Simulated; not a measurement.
# Ag8Se4, PBE: a self-consistent calculation at fixed positions

Program: an electronic-structure code (development build), plane waves with its own PAW datasets. The cell is strained, with displaced atoms. It was generated, and needn't be a real material.

## Input

Lengths are in Å, energies in eV and positions fractional. Keys for the starting density, mixing and convergence are left out.

```yaml
crystal:
  lattice:
    - [7.194128, 0.209406, 0.076076]
    - [0.233168, 7.676544, 0.029128]
    - [0.046725, 0.016067, 4.406579]
  atoms:
    - { symbol: Ag, position: [0.395566, 0.015617, 0.003519] }
    - { symbol: Ag, position: [0.633806, 0.958606, 0.519756] }
    - { symbol: Ag, position: [0.411288, 0.558161, 0.949638] }
    - { symbol: Ag, position: [0.588716, 0.518877, 0.502371] }
    - { symbol: Ag, position: [0.136194, 0.257409, 0.987763] }
    - { symbol: Ag, position: [0.87168, 0.741015, 0.563524] }
    - { symbol: Ag, position: [0.097968, 0.78471, 0.977656] }
    - { symbol: Ag, position: [0.860359, 0.211591, 0.494026] }
    - { symbol: Se, position: [0.276026, 0.30734, 0.46906] }
    - { symbol: Se, position: [0.674017, 0.707041, 0.127101] }
    - { symbol: Se, position: [0.284418, 0.738807, 0.438688] }
    - { symbol: Se, position: [0.683981, 0.297064, 0.013211] }
kpoints:
  mp_grid: { grid: [3, 3, 4], shift: [0.5, 0.5, 0.5] }
magnetization:
  spin_polarized: false
scf:
  occupations: { method: fermi_dirac }
  lower_state_search: "off"
hamiltonian:
  pseudopotentials: { kind: paw }
  xc: pbe
basis:
  ecutwfc: 420
```

## Result

- Free energy: -82595.4704 eV per cell, -6882.9559 eV per atom (its zero depends on the PAW datasets)
- Energy extrapolated to zero smearing: -82595.4226 eV per cell
- Valence electrons: 216
- k-points at the start of the run: 18
- Spin: not polarised

Electrons near each atom are the smooth valence density's integral over a sphere (radii in Å: Ag 1.40, Se 1.40). The spheres may overlap, only waves up to 11 Å⁻¹ are summed, and the values aren't ionic charges.

| Atom | Electrons |
|---|---|
| Ag 1 | 18.01 |
| Ag 2 | 18.24 |
| Ag 3 | 18.39 |
| Ag 4 | 18.47 |
| Ag 5 | 18.19 |
| Ag 6 | 18.35 |
| Ag 7 | 18.17 |
| Ag 8 | 18.07 |
| Se 9 | 15.06 |
| Se 10 | 15.40 |
| Se 11 | 15.08 |
| Se 12 | 14.99 |

Long-wave Fourier components of the smooth valence density, as the integral over the cell of the density times exp(-iG·r), in electrons:

| h k l | d, Å | Re | Im |
|---|---|---|---|
| 0 1 0 | 7.666 | -7.73 | 12.3 |
| 1 0 0 | 7.183 | -24.5 | 2.75 |
| 1 1 0 | 5.404 | 8.13 | -5.31 |
| 1 -1 0 | 5.093 | 15.5 | 7.23 |
| 0 0 1 | 4.406 | -2.49 | -2.53 |
| 0 2 0 | 3.833 | -45.7 | -2.65 |
| 0 1 1 | 3.831 | 1.72 | -4.42 |
| 0 1 -1 | 3.809 | 0.19 | -5.93 |
| 1 0 1 | 3.791 | -2.11 | -25.6 |
| 1 0 -1 | 3.721 | -4.06 | -38.9 |
| 2 0 0 | 3.592 | -23.5 | -9.44 |
| 1 2 0 | 3.468 | -57.0 | 10.7 |
| 1 1 1 | 3.449 | -7.98 | -11.6 |
| 1 1 -1 | 3.381 | 14.4 | -15.6 |

This state isn't known to be the ground state.
